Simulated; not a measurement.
# Ca2Mo2O8, r2SCAN +U: a self-consistent calculation at fixed positions

Program: an electronic-structure code (development build), plane waves with its own PAW datasets. The cell is strained, with displaced atoms. It was generated, and needn't be a real material.

## Input

Lengths are in Å, energies in eV and positions fractional. Keys for the starting density, mixing and convergence are left out.

```yaml
crystal:
  lattice:
    - [-2.67837757, 5.54298922, 2.54848696]
    - [2.59909852, -5.60145449, 2.68176456]
    - [2.63377501, 5.58060272, -2.67249182]
  atoms:
    - { symbol: Ca, position: [0.61687372, 0.26774175, 0.86999494] }
    - { symbol: Ca, position: [0.37795242, 0.74851556, 0.14941491] }
    - { symbol: Mo, position: [0.12003655, 0.246808, 0.36871719] }
    - { symbol: Mo, position: [0.87900755, 0.74421274, 0.62449604] }
    - { symbol: O, position: [0.17850268, 0.12274423, 0.87009792] }
    - { symbol: O, position: [0.7431261, 0.38007377, 0.5623091] }
    - { symbol: O, position: [0.82369325, 0.87838373, 0.14157494] }
    - { symbol: O, position: [0.24827331, 0.62028236, 0.4388921] }
    - { symbol: O, position: [0.04159284, 0.32158061, 0.71252983] }
    - { symbol: O, position: [0.39111892, 0.18420915, 0.22802405] }
    - { symbol: O, position: [0.97250325, 0.68803414, 0.27883328] }
    - { symbol: O, position: [0.59710599, 0.8159022, 0.77756093] }
kpoints:
  mp_grid: { grid: [4, 5, 4], shift: [0.0, 0.5, 0.0] }
magnetization:
  spin_polarized: false
scf:
  occupations: { method: gaussian, width: 0.0581 }
  lower_state_search: "off"
hamiltonian:
  pseudopotentials: { kind: paw }
  xc: r2scan
  hubbard: { projectors: atomic, sites: [{ species: Mo, l: d, u_eff: 3.4 }] }
basis:
  ecutwfc: 500
```

## Result

- Free energy: -18127.9892 eV per cell, -1510.6658 eV per atom (its zero depends on the PAW datasets)
- Energy extrapolated to zero smearing: -18127.9892 eV per cell
- Valence electrons: 96
- k-points at the start of the run: 42
- Spin: not polarised

Electrons near each atom are the smooth valence density's integral over a sphere (radii in Å: Ca 1.40, Mo 1.40, O 0.95). The spheres may overlap, only waves up to 11 Å⁻¹ are summed, and the values aren't ionic charges.

| Atom | Electrons |
|---|---|
| Ca 1 | 8.48 |
| Ca 2 | 8.50 |
| Mo 3 | 14.57 |
| Mo 4 | 14.24 |
| O 5 | 5.92 |
| O 6 | 5.92 |
| O 7 | 6.02 |
| O 8 | 5.88 |
| O 9 | 5.66 |
| O 10 | 5.69 |
| O 11 | 5.65 |
| O 12 | 5.62 |

Eigenvalues of the Hubbard occupation matrices (for one spin):

- Mo 3 4d: 0.56 0.59 0.61 0.62 0.64
- Mo 4 4d: 0.55 0.58 0.60 0.62 0.63

Long-wave Fourier components of the smooth valence density, as its integral over the cell times exp(-iG·r), in electrons:

| h k l | d, Å | Re | Im |
|---|---|---|---|
| 1 -1 1 | 5.561 | 3.10 | -0.48 |
| 0 1 -1 | 4.774 | 8.76 | 0.64 |
| 1 -1 0 | 4.750 | 7.81 | -1.06 |
| 0 0 1 | 4.719 | -8.35 | -1.20 |
| 1 0 0 | 4.692 | 10.7 | -1.00 |
| 1 0 -1 | 3.724 | 1.27 | 0.67 |
| 0 1 0 | 3.674 | -1.10 | 0.16 |
| 0 1 -2 | 3.109 | -28.2 | -1.69 |
| 1 -2 1 | 3.096 | 27.1 | 0.09 |
| 2 -1 0 | 3.080 | 27.5 | 0.46 |
| 1 -2 2 | 3.057 | -7.18 | 0.90 |
| 2 -2 1 | 3.037 | 7.96 | -1.91 |
| 1 0 1 | 3.035 | -27.4 | -0.42 |
| 1 -1 2 | 3.013 | -8.09 | -0.85 |

This state isn't known to be the ground state.
